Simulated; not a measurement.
# CH3, a composed functional: a self-consistent calculation at fixed positions

Program: an electronic-structure code (development build), plane waves with its own PAW datasets. The system is an isolated atom, molecule or cluster in a periodic box.

## Input

Lengths are in Å, energies in eV and positions fractional. Keys for the starting density, mixing and convergence are left out.

```yaml
crystal:
  lattice:
    - [9.593411, 0.0, 0.0]
    - [0.0, 8.304655, 0.0]
    - [0.0, 0.0, 9.724958]
  atoms:
    - { symbol: C, position: [0.497077414, 0.4759132, 0.480878405], spin: 1.0 }
    - { symbol: H, position: [0.590624545, 0.497167098, 0.426144308] }
    - { symbol: H, position: [0.409375455, 0.5240868, 0.41662152] }
    - { symbol: H, position: [0.492358119, 0.523844402, 0.58337848] }
kpoints:
  mp_grid: { grid: [1, 1, 1], shift: [0.0, 0.0, 0.0] }
magnetization:
  spin_polarized: true
scf:
  occupations: { method: fermi_dirac }
hamiltonian:
  pseudopotentials: { kind: paw }
  xc:
    exchange: { pbe: { weight: 1.0, kappa: 1.231, mu: 0.2486 } }
    correlation: pbesol
basis:
  ecutwfc: 420
```

## Result

- Free energy: -301.6343 eV per cell, -75.4086 eV per atom (its zero depends on the PAW datasets)
- Energy extrapolated to zero smearing: -301.6343 eV per cell
- Valence electrons: 7
- k-points at the start of the run: 1
- Spin: collinear
- Total spin moment of the cell: about 1.0 μB

Electrons near each atom are the smooth valence density's integral over a sphere (radii in Å: C 1.06, H 0.66). The spheres may overlap, only waves up to 11 Å⁻¹ are summed, and the values aren't ionic charges. The spin moments are the program's own, from other spheres that don't overlap.

| Atom | Electrons | Spin moment, μB |
|---|---|---|
| C 1 | 4.20 | 0.17 |
| H 2 | 0.92 | 0.00 |
| H 3 | 0.84 | 0.00 |
| H 4 | 0.89 | 0.00 |

Long-wave Fourier components of the smooth valence density, as its integral over the cell times exp(-iG·r), in electrons:

| h k l | d, Å | Re | Im |
|---|---|---|---|
| 0 0 1 | 9.725 | -6.30 | -0.88 |
| 1 0 0 | 9.593 | -6.37 | -0.12 |
| 0 1 0 | 8.305 | -6.45 | -0.36 |
| 1 0 1 | 6.830 | 5.73 | 0.81 |
| 1 0 -1 | 6.830 | 5.77 | -0.62 |
| 0 1 1 | 6.315 | 5.74 | 1.17 |
| 0 1 -1 | 6.315 | 5.88 | -0.46 |
| 1 1 0 | 6.279 | 5.94 | 0.46 |
| 1 -1 0 | 6.279 | 5.80 | -0.24 |
| 1 1 1 | 5.275 | -5.27 | -1.12 |
| 1 1 -1 | 5.275 | -5.45 | 0.27 |
| 1 -1 1 | 5.275 | -5.31 | -0.37 |
| 1 -1 -1 | 5.275 | -5.19 | 0.89 |
| 0 0 2 | 4.862 | 4.57 | 1.43 |

This state isn't known to be the ground state.
